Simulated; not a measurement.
# YRh3Si, RPBE: a self-consistent calculation at fixed positions

Program: an electronic-structure code (development build), plane waves with its own PAW datasets. The cell is a known structure type with other elements put in, at an estimated volume. It was generated, and needn't be a real material.

## Input

Lengths are in Å, energies in eV and positions fractional. Keys for the starting density, mixing and convergence are left out.

```yaml
crystal:
  lattice:
    - [4.2698358, 0.0, 0.0]
    - [0.0, 4.2698358, 0.0]
    - [0.0, 0.0, 4.2698358]
  atoms:
    - { symbol: "Y", position: [0.0, 0.0, 0.0] }
    - { symbol: Rh, position: [0.0, 0.5, 0.5] }
    - { symbol: Rh, position: [0.5, 0.0, 0.5] }
    - { symbol: Rh, position: [0.5, 0.5, 0.0] }
    - { symbol: Si, position: [0.5, 0.5, 0.5] }
kpoints:
  mp_grid: { grid: [4, 4, 4], shift: [0.5, 0.5, 0.5] }
magnetization:
  spin_polarized: false
scf:
  occupations: { method: fermi_dirac, width: 0.0477 }
  lower_state_search: "off"
hamiltonian:
  pseudopotentials: { kind: paw }
  xc: rpbe
basis:
  ecutwfc: 420
```

## Result

- Free energy: -23727.8280 eV per cell, -4745.5656 eV per atom (its zero depends on the PAW datasets)
- Energy extrapolated to zero smearing: -23727.8280 eV per cell
- Valence electrons: 66
- k-points at the start of the run: 4
- Spin: not polarised

Electrons near each atom are the smooth valence density's integral over a sphere (radii in Å: Y 1.40, Rh 1.40, Si 1.40). The spheres may overlap, only waves up to 11 Å⁻¹ are summed, and the values aren't ionic charges.

| Atom | Electrons |
|---|---|
| Y 1 | 8.90 |
| Rh 2 | 16.70 |
| Rh 3 | 16.70 |
| Rh 4 | 16.70 |
| Si 5 | 5.88 |

Long-wave Fourier components of the smooth valence density, as its integral over the cell times exp(-iG·r), in electrons:

| h k l | d, Å | Re | Im |
|---|---|---|---|
| 0 0 1 | 4.270 | -8.30 | 0.00 |
| 0 1 0 | 4.270 | -8.30 | 0.00 |
| 1 0 0 | 4.270 | -8.30 | 0.00 |
| 0 1 1 | 3.019 | -4.45 | 0.00 |
| 0 1 -1 | 3.019 | -4.45 | 0.00 |
| 1 0 1 | 3.019 | -4.45 | 0.00 |
| 1 0 -1 | 3.019 | -4.45 | 0.00 |
| 1 1 0 | 3.019 | -4.45 | 0.00 |
| 1 -1 0 | 3.019 | -4.45 | 0.00 |
| 1 1 1 | 2.465 | 30.0 | 0.00 |
| 1 1 -1 | 2.465 | 30.0 | 0.00 |
| 1 -1 1 | 2.465 | 30.0 | 0.00 |
| 1 -1 -1 | 2.465 | 30.0 | 0.00 |
| 0 0 2 | 2.135 | 25.4 | 0.00 |

This state isn't known to be the ground state.
